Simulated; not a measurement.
# C2Cl2O4Pb2, PBE: a self-consistent calculation at fixed positions

Program: an electronic-structure code (development build), plane waves with its own PAW datasets. The cell is strained, with displaced atoms. It was generated, and needn't be a real material.

## Input

Lengths are in Å, energies in eV and positions fractional. Keys for the starting density, mixing and convergence are left out.

```yaml
crystal:
  lattice:
    - [2.892152, 2.850855, 0.071284]
    - [2.872421, -2.83089, 0.021896]
    - [0.686437, -0.076031, -9.253105]
  atoms:
    - { symbol: C, position: [0.636251, 0.370397, 0.497415] }
    - { symbol: C, position: [0.3657, 0.62528, 0.501546] }
    - { symbol: Cl, position: [0.281638, 0.28198, 0.879848] }
    - { symbol: Cl, position: [0.718266, 0.726891, 0.120978] }
    - { symbol: O, position: [0.791541, 0.331644, 0.60993] }
    - { symbol: O, position: [0.67262, 0.216508, 0.388886] }
    - { symbol: O, position: [0.217636, 0.676681, 0.39216] }
    - { symbol: O, position: [0.338333, 0.795471, 0.615941] }
    - { symbol: Pb, position: [0.768583, 0.777932, 0.773804] }
    - { symbol: Pb, position: [0.218769, 0.22421, 0.226397] }
kpoints:
  mp_grid: { grid: [5, 5, 2], shift: [0.0, 0.0, 0.0] }
magnetization:
  spin_polarized: false
scf:
  occupations: { method: fermi_dirac }
  lower_state_search: "off"
hamiltonian:
  pseudopotentials: { kind: paw }
  xc: pbe
basis:
  ecutwfc: 420
```

## Result

- Free energy: -28744.6688 eV per cell, -2874.4669 eV per atom (its zero depends on the PAW datasets)
- Energy extrapolated to zero smearing: -28744.6688 eV per cell
- Valence electrons: 74
- k-points at the start of the run: 26
- Spin: not polarised

Electrons near each atom are the smooth valence density's integral over a sphere (radii in Å: C 1.06, Cl 1.28, O 0.95, Pb 1.40). The spheres may overlap, only waves up to 11 Å⁻¹ are summed, and the values aren't ionic charges.

| Atom | Electrons |
|---|---|
| C 1 | 5.98 |
| C 2 | 5.80 |
| Cl 3 | 6.22 |
| Cl 4 | 6.22 |
| O 5 | 6.01 |
| O 6 | 6.05 |
| O 7 | 6.06 |
| O 8 | 5.93 |
| Pb 9 | 11.84 |
| Pb 10 | 11.81 |

Long-wave Fourier components of the smooth valence density, as its integral over the cell times exp(-iG·r), in electrons:

| h k l | d, Å | Re | Im |
|---|---|---|---|
| 0 0 1 | 9.262 | -11.9 | 0.18 |
| 0 0 2 | 4.631 | -9.48 | -0.02 |
| 1 0 0 | 4.059 | -5.30 | 0.26 |
| 0 1 0 | 4.027 | -4.54 | 0.00 |
| 0 1 1 | 3.766 | -7.49 | 0.18 |
| 1 0 1 | 3.758 | -7.31 | -0.86 |
| 1 0 -1 | 3.679 | 16.1 | 0.59 |
| 0 1 -1 | 3.624 | 16.5 | 0.06 |
| 0 1 2 | 3.121 | -2.45 | -0.53 |
| 1 0 2 | 3.097 | -2.02 | -0.14 |
| 0 0 3 | 3.087 | -6.55 | -0.26 |
| 1 0 -2 | 3.010 | -8.69 | 0.17 |
| 0 1 -2 | 2.963 | -9.26 | 0.07 |
| 1 1 0 | 2.878 | -2.80 | -1.04 |

This state isn't known to be the ground state.
